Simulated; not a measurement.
# BaCoS3, ωPBEh: a self-consistent calculation at fixed positions

Program: an electronic-structure code (development build), plane waves with its own PAW datasets. The cell is a known structure type with other elements put in, at an estimated volume. It was generated, and needn't be a real material.

## Input

Lengths are in Å, energies in eV and positions fractional. Keys for the starting density, mixing and convergence are left out.

```yaml
crystal:
  lattice:
    - [4.5929124, 0.0, 0.0]
    - [0.01282559, 4.59288918, 0.0]
    - [0.01282559, 0.01279127, 4.59287808]
  atoms:
    - { symbol: Ba, position: [0.0, 0.0, 0.0] }
    - { symbol: Co, position: [0.488, 0.488, 0.488], spin: 3.0 }
    - { symbol: S, position: [0.5116, 0.5116, 0.0195] }
    - { symbol: S, position: [0.0195, 0.5116, 0.5116] }
    - { symbol: S, position: [0.5116, 0.0195, 0.5116] }
kpoints:
  mp_grid: { grid: [4, 4, 4], shift: [0, 0, 0] }
magnetization:
  spin_polarized: true
scf:
  occupations: { method: fermi_dirac }
hamiltonian:
  pseudopotentials: { kind: paw }
  xc: wpbeh
basis:
  ecutwfc: 420
```

## Result

- Free energy: -13788.5284 eV per cell, -2757.7057 eV per atom (its zero depends on the PAW datasets)
- Energy extrapolated to zero smearing: -13788.5050 eV per cell
- Valence electrons: 45
- k-points at the start of the run: 13
- Spin: collinear
- Total spin moment of the cell: about 1.4 μB

Electrons near each atom are the smooth valence density's integral over a sphere (radii in Å: Ba 1.40, Co 1.39, S 1.32). The spheres may overlap, only waves up to 11 Å⁻¹ are summed, and the values aren't ionic charges. The spin moments are the program's own, from other spheres that don't overlap.

| Atom | Electrons | Spin moment, μB |
|---|---|---|
| Ba 1 | 7.37 | 0.00 |
| Co 2 | 16.94 | 1.92 |
| S 3 | 5.41 | -0.13 |
| S 4 | 5.41 | -0.13 |
| S 5 | 5.41 | -0.13 |

Long-wave Fourier components of the smooth valence density, as its integral over the cell times exp(-iG·r), in electrons:

| h k l | d, Å | Re | Im |
|---|---|---|---|
| 0 0 1 | 4.593 | -12.8 | -1.02 |
| 0 1 0 | 4.593 | -12.8 | -1.02 |
| 1 0 0 | 4.593 | -12.8 | -1.02 |
| 0 1 1 | 3.252 | 13.8 | 2.74 |
| 1 0 1 | 3.252 | 13.8 | 2.74 |
| 1 1 0 | 3.252 | 13.8 | 2.74 |
| 1 0 -1 | 3.243 | 13.7 | 0.00 |
| 0 1 -1 | 3.243 | 13.7 | 0.00 |
| 1 -1 0 | 3.243 | 13.7 | 0.00 |
| 1 1 1 | 2.659 | -2.79 | -4.38 |
| 1 1 -1 | 2.649 | -2.88 | -1.47 |
| 1 -1 1 | 2.649 | -2.88 | -1.47 |
| 1 -1 -1 | 2.649 | -2.88 | 1.47 |
| 0 0 2 | 2.296 | 16.3 | 0.88 |

This state isn't known to be the ground state. A hybrid can settle in a wrong state on a partly filled d or f shell, so these values are doubtful.
